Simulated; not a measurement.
# Ca3NPSr2Cl2, a composed functional: a self-consistent calculation at fixed positions

Program: an electronic-structure code (development build), plane waves with its own PAW datasets. The cell is a stack of two films. It was generated, and needn't be a real material.

## Input

Lengths are in Å, energies in eV and positions fractional. Keys for the starting density, mixing and convergence are left out.

```yaml
crystal:
  lattice:
    - [4.398095, 0.09143, -0.032664]
    - [0.09143, 4.496781, 0.011168]
    - [-0.083408, 0.028517, 11.243363]
  atoms:
    - { symbol: Ca, position: [0.374888, 0.811935, 0.111747] }
    - { symbol: Ca, position: [0.395391, 0.322129, 0.354354] }
    - { symbol: Ca, position: [0.867884, 0.312314, 0.11625] }
    - { symbol: "N", position: [0.374866, 0.300255, 0.122208] }
    - { symbol: P, position: [0.866256, 0.796346, 0.356988] }
    - { symbol: Sr, position: [0.760603, 0.439395, 0.622185] }
    - { symbol: Sr, position: [0.257639, 0.929781, 0.842547] }
    - { symbol: Cl, position: [0.257306, 0.944273, 0.615968] }
    - { symbol: Cl, position: [0.759865, 0.454363, 0.847551] }
kpoints:
  mp_grid: { grid: [4, 4, 2], shift: [0.0, 0.5, 0.0] }
magnetization:
  spin_polarized: false
scf:
  occupations: { method: fermi_dirac }
  lower_state_search: "off"
hamiltonian:
  pseudopotentials: { kind: paw }
  xc: { exchange: rpbe, correlation: pbe }
basis:
  ecutwfc: 420
```

## Result

- Free energy: -15883.8895 eV per cell, -1764.8766 eV per atom (its zero depends on the PAW datasets)
- Energy extrapolated to zero smearing: -15883.8081 eV per cell
- Valence electrons: 74
- k-points at the start of the run: 16
- Spin: not polarised

Electrons near each atom are the smooth valence density's integral over a sphere (radii in Å: Ca 1.40, N 1.02, P 1.39, Sr 1.40, Cl 1.28). The spheres may overlap, only waves up to 11 Å⁻¹ are summed, and the values aren't ionic charges.

| Atom | Electrons |
|---|---|
| Ca 1 | 8.74 |
| Ca 2 | 8.41 |
| Ca 3 | 8.77 |
| N 4 | 4.85 |
| P 5 | 4.28 |
| Sr 6 | 8.11 |
| Sr 7 | 8.14 |
| Cl 8 | 6.29 |
| Cl 9 | 6.31 |

Long-wave Fourier components of the smooth valence density, as its integral over the cell times exp(-iG·r), in electrons:

| h k l | d, Å | Re | Im |
|---|---|---|---|
| 0 0 1 | 11.242 | 6.42 | -3.11 |
| 0 0 2 | 5.621 | -4.61 | -10.1 |
| 0 1 0 | 4.494 | -3.82 | -6.86 |
| 1 0 0 | 4.395 | -6.65 | -4.83 |
| 0 1 1 | 4.181 | -4.69 | 2.81 |
| 0 1 -1 | 4.165 | 7.91 | -2.62 |
| 1 0 -1 | 4.114 | 2.79 | -7.60 |
| 1 0 1 | 4.073 | -3.88 | 2.62 |
| 0 0 3 | 3.747 | -4.92 | -8.07 |
| 0 1 2 | 3.519 | -1.98 | 1.90 |
| 0 1 -2 | 3.501 | 2.81 | -0.36 |
| 1 0 -2 | 3.488 | -0.76 | 1.11 |
| 1 0 2 | 3.437 | 2.08 | 0.43 |
| 1 1 0 | 3.209 | 6.24 | -16.7 |

This state isn't known to be the ground state.
